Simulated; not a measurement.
# VO3La, PBE: a self-consistent calculation at fixed positions

Program: an electronic-structure code (development build), plane waves with its own PAW datasets. The cell is a known structure type with other elements put in, at an estimated volume. It was generated, and needn't be a real material.

## Input

Lengths are in Å, energies in eV and positions fractional. Keys for the starting density, mixing and convergence are left out.

```yaml
crystal:
  lattice:
    - [4.09656065, 0.0, 0.0]
    - [0.0, 4.09656065, 0.0]
    - [0.0, 0.0, 4.09656065]
  atoms:
    - { symbol: V, position: [0.0, 0.0, 0.0], spin: 2.0 }
    - { symbol: O, position: [0.5, 0.0, 0.0] }
    - { symbol: O, position: [0.0, 0.5, 0.0] }
    - { symbol: O, position: [0.0, 0.0, 0.5] }
    - { symbol: La, position: [0.5, 0.5, 0.5] }
kpoints:
  mp_grid: { grid: [5, 5, 5], shift: [0.5, 0.5, 0.5] }
magnetization:
  spin_polarized: true
scf:
  occupations: { method: fermi_dirac }
hamiltonian:
  pseudopotentials: { kind: paw }
  xc: pbe
basis:
  ecutwfc: 420
```

## Result

- Free energy: -10871.1484 eV per cell, -2174.2297 eV per atom (its zero depends on the PAW datasets)
- Energy extrapolated to zero smearing: -10871.1012 eV per cell
- Valence electrons: 42
- k-points at the start of the run: 10
- Spin: collinear
- Total spin moment of the cell: about 2.0 μB

Electrons near each atom are the smooth valence density's integral over a sphere (radii in Å: V 1.40, O 0.95, La 1.40). The spheres may overlap, only waves up to 11 Å⁻¹ are summed, and the values aren't ionic charges. The spin moments are the program's own, from other spheres that don't overlap.

| Atom | Electrons | Spin moment, μB |
|---|---|---|
| V 1 | 12.60 | 1.44 |
| O 2 | 5.64 | 0.00 |
| O 3 | 5.64 | 0.00 |
| O 4 | 5.64 | 0.00 |
| La 5 | 8.00 | 0.08 |

Long-wave Fourier components of the smooth valence density, as the integral over the cell of the density times exp(-iG·r), in electrons:

| h k l | d, Å | Re | Im |
|---|---|---|---|
| 0 0 1 | 4.097 | 9.10 | 0.00 |
| 0 1 0 | 4.097 | 9.10 | 0.00 |
| 1 0 0 | 4.097 | 9.10 | 0.00 |
| 0 1 1 | 2.897 | 7.39 | 0.00 |
| 0 1 -1 | 2.897 | 7.39 | 0.00 |
| 1 0 1 | 2.897 | 7.39 | 0.00 |
| 1 0 -1 | 2.897 | 7.39 | 0.00 |
| 1 1 0 | 2.897 | 7.39 | 0.00 |
| 1 -1 0 | 2.897 | 7.39 | 0.00 |
| 1 1 1 | 2.365 | -6.74 | 0.00 |
| 1 1 -1 | 2.365 | -6.74 | 0.00 |
| 1 -1 1 | 2.365 | -6.74 | 0.00 |
| 1 -1 -1 | 2.365 | -6.74 | 0.00 |
| 0 0 2 | 2.048 | 16.7 | 0.00 |

This state isn't known to be the ground state.
